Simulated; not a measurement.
# SiC2H4F, ωPBEh: a self-consistent calculation at fixed positions

Program: an electronic-structure code (development build), plane waves with its own PAW datasets. The system is an isolated atom, molecule or cluster in a periodic box.

## Input

Lengths are in Å, energies in eV and positions fractional. Keys for the starting density, mixing and convergence are left out.

```yaml
crystal:
  lattice:
    - [12.476663, 0.0, 0.0]
    - [0.0, 10.100844, 0.0]
    - [0.0, 0.0, 11.193211]
  atoms:
    - { symbol: Si, position: [0.410169792, 0.503309976, 0.453949591], spin: 1.0 }
    - { symbol: C, position: [0.526643387, 0.530813768, 0.55248325] }
    - { symbol: C, position: [0.611614945, 0.46461707, 0.53392852] }
    - { symbol: H, position: [0.441904246, 0.444640313, 0.352648917] }
    - { symbol: H, position: [0.322464996, 0.428916768, 0.511813493] }
    - { symbol: F, position: [0.525700671, 0.600202162, 0.647351083] }
    - { symbol: H, position: [0.614590288, 0.399797838, 0.457794815] }
    - { symbol: H, position: [0.677535004, 0.470376607, 0.591261745] }
kpoints:
  mp_grid: { grid: [1, 1, 1], shift: [0, 0, 0] }
magnetization:
  spin_polarized: true
scf:
  occupations: { method: fermi_dirac }
hamiltonian:
  pseudopotentials: { kind: paw }
  xc: wpbeh
basis:
  ecutwfc: 420
```

## Result

- Free energy: -2007.7062 eV per cell, -250.9633 eV per atom (its zero depends on the PAW datasets)
- Valence electrons: 23
- k-points at the start of the run: 1
- Spin: collinear
- Total spin moment of the cell: about 1.0 μB

Electrons near each atom are the smooth valence density's integral over a sphere (radii in Å: Si 1.40, C 1.06, H 0.66, F 0.96). The spheres may overlap, only waves up to 11 Å⁻¹ are summed, and the values aren't ionic charges. The spin moments are the program's own, from other spheres that don't overlap.

| Atom | Electrons | Spin moment, μB |
|---|---|---|
| Si 1 | 4.00 | 0.04 |
| C 2 | 5.33 | 0.00 |
| C 3 | 4.82 | 0.02 |
| H 4 | 0.81 | 0.01 |
| H 5 | 0.72 | 0.01 |
| F 6 | 6.96 | -0.01 |
| H 7 | 0.89 | 0.00 |
| H 8 | 0.92 | 0.00 |

Long-wave Fourier components of the smooth valence density, as its integral over the cell times exp(-iG·r), in electrons:

| h k l | d, Å | Re | Im |
|---|---|---|---|
| 1 0 0 | 12.477 | -19.2 | 2.53 |
| 0 0 1 | 11.193 | -18.3 | 6.12 |
| 0 1 0 | 10.101 | -20.0 | 2.58 |
| 1 0 1 | 8.332 | 12.3 | -7.82 |
| 1 0 -1 | 8.332 | 17.5 | 3.63 |
| 1 1 0 | 7.851 | 16.4 | -5.38 |
| 1 -1 0 | 7.851 | 16.8 | 0.85 |
| 0 1 1 | 7.499 | 12.6 | -6.06 |
| 0 1 -1 | 7.499 | 19.5 | 3.91 |
| 1 1 1 | 6.427 | -7.44 | 7.75 |
| 1 1 -1 | 6.427 | -18.9 | -0.70 |
| 1 -1 1 | 6.427 | -14.2 | 5.31 |
| 1 -1 -1 | 6.427 | -11.9 | -4.71 |
| 2 0 0 | 6.238 | 11.1 | -4.34 |

This state isn't known to be the ground state.
